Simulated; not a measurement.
# Zr4O8, r2SCAN: a self-consistent calculation at fixed positions

Program: an electronic-structure code (development build), plane waves with its own PAW datasets. The cell is disordered. It was generated, and needn't be a real material.

## Input

Lengths are in Å, energies in eV and positions fractional. Keys for the starting density, mixing and convergence are left out.

```yaml
crystal:
  lattice:
    - [5.800097, 0.133413, -1.209579]
    - [-0.542727, 5.69536, -0.12891]
    - [-0.396605, 0.138734, 4.713167]
  atoms:
    - { symbol: Zr, position: [0.712906, 0.940802, 0.299835] }
    - { symbol: Zr, position: [0.18688, 0.327024, 0.342596] }
    - { symbol: Zr, position: [0.127621, 0.795812, 0.827845] }
    - { symbol: Zr, position: [0.719378, 0.315339, 0.816226] }
    - { symbol: O, position: [0.075686, 0.73245, 0.310383] }
    - { symbol: O, position: [0.548398, 0.684363, 0.612502] }
    - { symbol: O, position: [0.127751, 0.368084, 0.820705] }
    - { symbol: O, position: [0.374294, 0.210132, 0.976825] }
    - { symbol: O, position: [0.578904, 0.331562, 0.284852] }
    - { symbol: O, position: [0.870774, 0.55821, 0.423483] }
    - { symbol: O, position: [0.507821, 0.936571, 0.779521] }
    - { symbol: O, position: [0.311248, 0.932954, 0.325747] }
kpoints:
  mp_grid: { grid: [3, 3, 4], shift: [0.5, 0.0, 0.0] }
magnetization:
  spin_polarized: false
scf:
  occupations: { method: cold, width: 0.0245 }
  lower_state_search: "off"
hamiltonian:
  pseudopotentials: { kind: paw }
  xc: r2scan
basis:
  ecutwfc: 500
```

## Result

- Free energy: -21319.3951 eV per cell, -1776.6163 eV per atom (its zero depends on the PAW datasets)
- Energy extrapolated to zero smearing: -21319.3952 eV per cell
- Valence electrons: 96
- k-points at the start of the run: 19
- Spin: not polarised

Electrons near each atom are the smooth valence density's integral over a sphere (radii in Å: Zr 1.40, O 0.95). The spheres may overlap, only waves up to 11 Å⁻¹ are summed, and the values aren't ionic charges.

| Atom | Electrons |
|---|---|
| Zr 1 | 9.78 |
| Zr 2 | 9.74 |
| Zr 3 | 9.73 |
| Zr 4 | 9.80 |
| O 5 | 5.60 |
| O 6 | 5.51 |
| O 7 | 5.62 |
| O 8 | 5.56 |
| O 9 | 5.58 |
| O 10 | 5.60 |
| O 11 | 5.53 |
| O 12 | 5.61 |

Long-wave Fourier components of the smooth valence density, as its integral over the cell times exp(-iG·r), in electrons:

| h k l | d, Å | Re | Im |
|---|---|---|---|
| 0 1 0 | 5.710 | 0.54 | -1.96 |
| 1 0 0 | 5.669 | -2.76 | -3.90 |
| 0 0 1 | 4.536 | -5.74 | -2.98 |
| 1 0 -1 | 4.167 | -0.76 | -2.50 |
| 1 -1 0 | 4.159 | -10.9 | -8.11 |
| 1 1 0 | 3.900 | -9.28 | 4.28 |
| 0 1 -1 | 3.559 | 5.19 | -6.46 |
| 0 1 1 | 3.545 | 3.64 | -12.4 |
| 1 -1 -1 | 3.438 | -0.99 | 2.20 |
| 1 1 -1 | 3.298 | -4.69 | -1.12 |
| 1 0 1 | 3.134 | -1.68 | -7.20 |
| 0 2 0 | 2.855 | -11.5 | 20.3 |
| 2 0 0 | 2.835 | -4.75 | -16.2 |
| 1 -1 1 | 2.793 | -5.66 | -9.63 |

This state isn't known to be the ground state.
